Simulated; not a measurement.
# YI2Mn2, PBE: a self-consistent calculation at fixed positions

Program: an electronic-structure code (development build), plane waves with its own PAW datasets. The cell is a known structure type with other elements put in, then strained and with its atoms displaced. It was generated, and needn't be a real material.

## Input

Lengths are in Å, energies in eV and positions fractional. Keys for the starting density, mixing and convergence are left out.

```yaml
crystal:
  lattice:
    - [2.452784, 4.1434, -0.019109]
    - [-2.517891, 4.18099, 0.064152]
    - [-0.141361, 0.044152, 8.098688]
  atoms:
    - { symbol: "Y", position: [0.980359, 0.026431, 0.999027] }
    - { symbol: I, position: [0.359084, 0.338562, 0.271675] }
    - { symbol: I, position: [0.627325, 0.639732, 0.727098] }
    - { symbol: Mn, position: [0.291667, 0.341491, 0.650504] }
    - { symbol: Mn, position: [0.629127, 0.732511, 0.375736] }
kpoints:
  mp_grid: { grid: [4, 4, 3], shift: [0.5, 0.0, 0.0] }
magnetization:
  spin_polarized: false
scf:
  occupations: { method: fermi_dirac }
  lower_state_search: "off"
hamiltonian:
  pseudopotentials: { kind: paw }
  xc: pbe
basis:
  ecutwfc: 420
```

## Result

- Free energy: -26665.5102 eV per cell, -5333.1020 eV per atom (its zero depends on the PAW datasets)
- Energy extrapolated to zero smearing: -26665.2453 eV per cell
- Valence electrons: 75
- k-points at the start of the run: 24
- Spin: not polarised

Electrons near each atom are the smooth valence density's integral over a sphere (radii in Å: Y 1.40, I 1.40, Mn 1.40). The spheres may overlap, only waves up to 11 Å⁻¹ are summed, and the values aren't ionic charges.

| Atom | Electrons |
|---|---|
| Y 1 | 8.63 |
| I 2 | 15.01 |
| I 3 | 15.02 |
| Mn 4 | 13.98 |
| Mn 5 | 13.99 |

Long-wave Fourier components of the smooth valence density, as its integral over the cell times exp(-iG·r), in electrons:

| h k l | d, Å | Re | Im |
|---|---|---|---|
| 0 0 1 | 8.095 | -13.1 | 1.57 |
| 0 1 0 | 4.295 | -15.9 | -0.31 |
| 1 0 0 | 4.238 | -21.6 | -2.85 |
| 1 1 0 | 4.162 | -14.5 | -1.12 |
| 0 0 2 | 4.047 | -20.8 | 0.55 |
| 0 1 1 | 3.850 | 10.1 | -9.23 |
| 1 0 -1 | 3.792 | 18.5 | -1.16 |
| 0 1 -1 | 3.740 | 15.5 | 1.98 |
| 1 0 1 | 3.718 | 13.5 | 3.92 |
| 1 1 1 | 3.717 | 26.2 | 2.69 |
| 1 1 -1 | 3.686 | 7.45 | -0.39 |
| 0 1 2 | 2.998 | 4.14 | 7.51 |
| 1 0 -2 | 2.962 | 31.3 | 8.66 |
| 1 1 2 | 2.917 | 20.9 | -2.90 |

This state isn't known to be the ground state.
